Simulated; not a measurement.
# Zr8Pd4, PBE: a self-consistent calculation at fixed positions

Program: an electronic-structure code (development build), plane waves with its own PAW datasets. The cell is strained, with displaced atoms. It was generated, and needn't be a real material.

## Input

Lengths are in Å, energies in eV and positions fractional. Keys for the starting density, mixing and convergence are left out.

```yaml
crystal:
  lattice:
    - [1.678682, 1.701543, 5.479988]
    - [6.733226, -0.023424, 0.001496]
    - [3.343189, 6.649977, 0.051754]
  atoms:
    - { symbol: Zr, position: [0.666215, 0.117967, 0.347416] }
    - { symbol: Zr, position: [0.737799, 0.670361, 0.304714] }
    - { symbol: Zr, position: [0.71866, 0.373755, 0.865247] }
    - { symbol: Zr, position: [0.69208, 0.918662, 0.819161] }
    - { symbol: Zr, position: [0.256066, 0.080628, 0.169036] }
    - { symbol: Zr, position: [0.328968, 0.60797, 0.172749] }
    - { symbol: Zr, position: [0.323424, 0.302276, 0.683277] }
    - { symbol: Zr, position: [0.300837, 0.850494, 0.681162] }
    - { symbol: Pd, position: [0.996006, 0.948997, 0.990212] }
    - { symbol: Pd, position: [0.053689, 0.488487, 0.986719] }
    - { symbol: Pd, position: [0.046889, 0.260692, 0.492866] }
    - { symbol: Pd, position: [0.000298, 0.761485, 0.482358] }
kpoints:
  mp_grid: { grid: [4, 3, 3], shift: [0.5, 0.5, 0.0] }
magnetization:
  spin_polarized: false
scf:
  occupations: { method: fermi_dirac }
  lower_state_search: "off"
hamiltonian:
  pseudopotentials: { kind: paw }
  xc: pbe
basis:
  ecutwfc: 420
```

## Result

- Free energy: -61365.6575 eV per cell, -5113.8048 eV per atom (its zero depends on the PAW datasets)
- Energy extrapolated to zero smearing: -61365.4642 eV per cell
- Valence electrons: 168
- k-points at the start of the run: 18
- Spin: not polarised

Electrons near each atom are the smooth valence density's integral over a sphere (radii in Å: Zr 1.40, Pd 1.40). The spheres may overlap, only waves up to 11 Å⁻¹ are summed, and the values aren't ionic charges.

| Atom | Electrons |
|---|---|
| Zr 1 | 10.10 |
| Zr 2 | 10.08 |
| Zr 3 | 9.93 |
| Zr 4 | 10.10 |
| Zr 5 | 10.08 |
| Zr 6 | 10.09 |
| Zr 7 | 10.08 |
| Zr 8 | 10.15 |
| Pd 9 | 17.66 |
| Pd 10 | 17.41 |
| Pd 11 | 17.38 |
| Pd 12 | 17.45 |

Long-wave Fourier components of the smooth valence density, as the integral over the cell of the density times exp(-iG·r), in electrons:

| h k l | d, Å | Re | Im |
|---|---|---|---|
| 0 0 1 | 6.345 | 3.03 | -0.58 |
| 0 1 0 | 5.975 | 7.13 | 3.68 |
| 0 1 1 | 5.528 | 2.00 | 5.46 |
| 1 0 0 | 5.466 | 38.1 | -8.89 |
| 1 1 1 | 4.960 | 8.00 | 2.70 |
| 1 0 1 | 4.955 | 1.80 | -1.74 |
| 1 1 0 | 4.323 | -6.81 | 9.20 |
| 1 -1 0 | 3.795 | 3.36 | -1.04 |
| 0 1 -1 | 3.702 | -9.08 | 1.16 |
| 1 0 -1 | 3.630 | -0.29 | 2.18 |
| 1 1 2 | 3.593 | -8.40 | 5.43 |
| 0 1 2 | 3.388 | -3.34 | -1.88 |
| 1 -1 -1 | 3.302 | -2.21 | 6.01 |
| 1 2 1 | 3.218 | 19.3 | -0.12 |

This state isn't known to be the ground state.
